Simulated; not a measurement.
# NiMn3N, r2SCAN +U: a self-consistent calculation at fixed positions

Program: an electronic-structure code (development build), plane waves with its own PAW datasets. The cell is disordered. It was generated, and needn't be a real material.

## Input

Lengths are in Å, energies in eV and positions fractional. Keys for the starting density, mixing and convergence are left out.

```yaml
crystal:
  lattice:
    - [3.499447, 0.555098, 0.324892]
    - [-0.181496, 4.023293, 0.229804]
    - [-0.371061, -0.791142, 4.621119]
  atoms:
    - { symbol: Ni, position: [0.966225, 0.16346, 0.958451] }
    - { symbol: Mn, position: [0.333549, 0.633862, 0.073193] }
    - { symbol: Mn, position: [0.755231, 0.691115, 0.649586] }
    - { symbol: Mn, position: [0.309404, 0.252792, 0.48628] }
    - { symbol: "N", position: [0.750569, 0.922994, 0.264616] }
kpoints:
  mp_grid: { grid: [5, 5, 4], shift: [0.5, 0.5, 0.0] }
magnetization:
  spin_polarized: false
scf:
  occupations: { method: methfessel_paxton, width: 0.0771 }
  lower_state_search: "off"
hamiltonian:
  pseudopotentials: { kind: paw }
  xc: r2scan
  hubbard:
    projectors: all-electron-ortho-atomic
    sites:
      - { species: Mn, l: d, u: 2.28, j: 0.68 }
      - { species: Ni, l: d, u: 5.08, j: 0.62 }
basis:
  ecutwfc: 500
```

## Result

- Free energy: -17928.0564 eV per cell, -3585.6113 eV per atom (its zero depends on the PAW datasets)
- Energy extrapolated to zero smearing: -17928.0572 eV per cell
- Valence electrons: 68
- k-points at the start of the run: 51
- Spin: not polarised

Electrons near each atom are the smooth valence density's integral over a sphere (radii in Å: Ni 1.38, Mn 1.40, N 1.02). The spheres may overlap, only waves up to 11 Å⁻¹ are summed, and the values aren't ionic charges.

| Atom | Electrons |
|---|---|
| Ni 1 | 17.79 |
| Mn 2 | 14.37 |
| Mn 3 | 14.38 |
| Mn 4 | 14.33 |
| N 5 | 4.68 |

Eigenvalues of the Hubbard occupation matrices (for one spin):

- Ni 1 3d: 0.75 0.86 0.94 0.95 0.97
- Mn 2 3d: 0.28 0.29 0.61 0.82 0.87
- Mn 3 3d: 0.22 0.33 0.69 0.80 0.85
- Mn 4 3d: 0.27 0.39 0.63 0.75 0.86

Long-wave Fourier components of the smooth valence density, as the integral over the cell of the density times exp(-iG·r), in electrons:

| h k l | d, Å | Re | Im |
|---|---|---|---|
| 0 0 1 | 4.675 | 6.26 | 3.47 |
| 0 1 0 | 3.983 | -1.19 | -3.16 |
| 1 0 0 | 3.534 | 4.87 | -2.23 |
| 0 1 -1 | 3.207 | 3.57 | 1.37 |
| 0 1 1 | 2.883 | 2.13 | -1.00 |
| 1 0 -1 | 2.821 | 21.7 | -8.15 |
| 1 0 1 | 2.817 | 1.30 | 4.16 |
| 1 1 0 | 2.810 | -1.20 | -4.24 |
| 1 -1 0 | 2.504 | 19.4 | 16.1 |
| 1 1 -1 | 2.495 | 21.3 | -2.37 |
| 0 0 2 | 2.338 | 18.8 | -7.20 |
| 1 1 1 | 2.330 | 36.1 | -14.9 |
| 1 -1 1 | 2.271 | -5.95 | 29.0 |
| 1 -1 -1 | 2.148 | -15.5 | 15.1 |

This state isn't known to be the ground state. Spin polarisation was switched off, and a magnetic state may lie much lower.
